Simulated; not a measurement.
# LaBi2O4I, a composed functional: a self-consistent calculation at fixed positions

Program: an electronic-structure code (development build), plane waves with its own PAW datasets. The cell is strained, with displaced atoms. It was generated, and needn't be a real material.

## Input

Lengths are in Å, energies in eV and positions fractional. Keys for the starting density, mixing and convergence are left out.

```yaml
crystal:
  lattice:
    - [3.958451, 0.099876, -0.009406]
    - [0.099876, 3.940994, -0.007659]
    - [-0.022701, -0.018485, 9.457091]
  atoms:
    - { symbol: La, position: [0.98524, 0.953165, 0.995716] }
    - { symbol: Bi, position: [0.46144, 0.442964, 0.741434] }
    - { symbol: Bi, position: [0.391135, 0.478507, 0.275118] }
    - { symbol: O, position: [0.509417, 0.075219, 0.832725] }
    - { symbol: O, position: [0.008338, 0.562147, 0.843888] }
    - { symbol: O, position: [0.503563, 0.990551, 0.143312] }
    - { symbol: O, position: [0.009311, 0.512979, 0.139227] }
    - { symbol: I, position: [0.938531, 0.980551, 0.500604] }
kpoints:
  mp_grid: { grid: [3, 3, 1], shift: [0, 0, 0] }
magnetization:
  spin_polarized: false
scf:
  occupations: { method: fermi_dirac }
hamiltonian:
  pseudopotentials: { kind: paw }
  xc:
    exchange: pbe
    correlation: pbe
    exx: { coeff: 0.403, omega: 0.274 }
basis:
  ecutwfc: 420
```

## Result

The hybrid ran on the mesh above. Its free energy and density were then corrected to a 5×5×2 mesh, by adding the change that a PBE run showed between the two meshes.

- Free energy: -40852.4889 eV per cell, -5106.5611 eV per atom (its zero depends on the PAW datasets)
- Valence electrons: 82
- k-points at the start of the run: 5
- Spin: not polarised

Electrons near each atom are the smooth valence density's integral over a sphere (radii in Å: La 1.40, Bi 1.40, O 0.95, I 1.40). The spheres may overlap, only waves up to 11 Å⁻¹ are summed, and the values aren't ionic charges.

| Atom | Electrons |
|---|---|
| La 1 | 8.44 |
| Bi 2 | 13.60 |
| Bi 3 | 12.73 |
| O 4 | 6.06 |
| O 5 | 5.85 |
| O 6 | 5.71 |
| O 7 | 5.83 |
| I 8 | 15.16 |

Long-wave Fourier components of the smooth valence density, as the integral over the cell of the density times exp(-iG·r), in electrons:

| h k l | d, Å | Re | Im |
|---|---|---|---|
| 0 0 1 | 9.457 | 4.41 | 1.34 |
| 0 0 2 | 4.729 | -8.03 | 1.45 |
| 1 0 0 | 3.955 | 0.09 | -3.51 |
| 0 1 0 | 3.937 | -1.23 | -1.13 |
| 1 0 -1 | 3.655 | 0.43 | -1.20 |
| 1 0 1 | 3.643 | -7.05 | -4.85 |
| 0 1 -1 | 3.640 | -7.69 | 0.35 |
| 0 1 1 | 3.630 | -2.06 | 1.25 |
| 0 0 3 | 3.152 | -18.7 | -3.89 |
| 1 0 -2 | 3.041 | 26.9 | 11.4 |
| 0 1 -2 | 3.031 | 27.3 | 8.08 |
| 1 0 2 | 3.027 | 29.1 | 10.1 |
| 0 1 2 | 3.020 | 29.0 | 4.51 |
| 1 1 0 | 2.863 | 6.57 | 20.4 |

This state isn't known to be the ground state.
